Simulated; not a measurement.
# La2In2Pd4, a composed functional: a self-consistent calculation at fixed positions

Program: an electronic-structure code (development build), plane waves with its own PAW datasets. The cell matches entry 2000487 of the Crystallography Open Database, at 0.995 times its volume per atom.

## Input

Lengths are in Å, energies in eV and positions fractional. Keys for the starting density, mixing and convergence are left out.

```yaml
crystal:
  lattice:
    - [2.318013, 4.014912, 0.0]
    - [-2.318013, 4.014912, 0.0]
    - [0.0, 0.0, 9.336934]
  atoms:
    - { symbol: La, position: [0.3333, 0.3334, 0.25] }
    - { symbol: La, position: [0.6666, 0.6667, 0.75] }
    - { symbol: In, position: [0.0, 0.0, 0.0] }
    - { symbol: In, position: [0.0, 0.0, 0.5] }
    - { symbol: Pd, position: [0.3333, 0.3334, 0.5773] }
    - { symbol: Pd, position: [0.6666, 0.6667, 0.0773] }
    - { symbol: Pd, position: [0.3333, 0.3334, 0.9227] }
    - { symbol: Pd, position: [0.6667, 0.6667, 0.4227] }
kpoints:
  mp_grid: { grid: [3, 3, 1], shift: [0, 0, 0] }
magnetization:
  spin_polarized: false
scf:
  occupations: { method: fermi_dirac, width: 0.0136 }
hamiltonian:
  pseudopotentials: { kind: paw }
  xc:
    exchange: pbe
    correlation: pbe
    exx: { coeff: 0.457, omega: 0.227 }
basis:
  ecutwfc: 420
```

## Result

The hybrid ran on the mesh above. Its free energy and density were then corrected to a 5×5×2 mesh, by adding the change that a PBE run showed between the two meshes.

- Free energy: -51644.8329 eV per cell, -6455.6041 eV per atom (its zero depends on the PAW datasets)
- Valence electrons: 120
- k-points at the start of the run: 5
- Spin: not polarised

Electrons near each atom are the smooth valence density's integral over a sphere (radii in Å: La 1.40, In 1.40, Pd 1.40). The spheres may overlap, only waves up to 11 Å⁻¹ are summed, and the values aren't ionic charges.

| Atom | Electrons |
|---|---|
| La 1 | 8.11 |
| La 2 | 8.11 |
| In 3 | 11.57 |
| In 4 | 11.57 |
| Pd 5 | 17.45 |
| Pd 6 | 17.45 |
| Pd 7 | 17.45 |
| Pd 8 | 17.45 |

Long-wave Fourier components of the smooth valence density, as its integral over the cell times exp(-iG·r), in electrons:

| h k l | d, Å | Re | Im |
|---|---|---|---|
| 0 0 2 | 4.668 | 40.4 | 0.00 |
| 0 1 0 | 4.015 | -15.4 | 0.01 |
| 1 0 0 | 4.015 | -15.3 | -0.01 |
| 1 1 0 | 4.015 | -15.4 | 0.01 |
| 0 1 1 | 3.688 | 12.6 | 0.00 |
| 0 1 -1 | 3.688 | -12.6 | 0.00 |
| 1 0 1 | 3.688 | 12.6 | 0.00 |
| 1 0 -1 | 3.688 | -12.6 | 0.00 |
| 1 1 1 | 3.688 | -12.6 | 0.00 |
| 1 1 -1 | 3.688 | 12.6 | -0.01 |
| 0 1 2 | 3.044 | 5.87 | 0.00 |
| 0 1 -2 | 3.044 | 5.87 | 0.00 |
| 1 0 2 | 3.044 | 5.88 | 0.00 |
| 1 0 -2 | 3.044 | 5.88 | -0.01 |

This state isn't known to be the ground state.
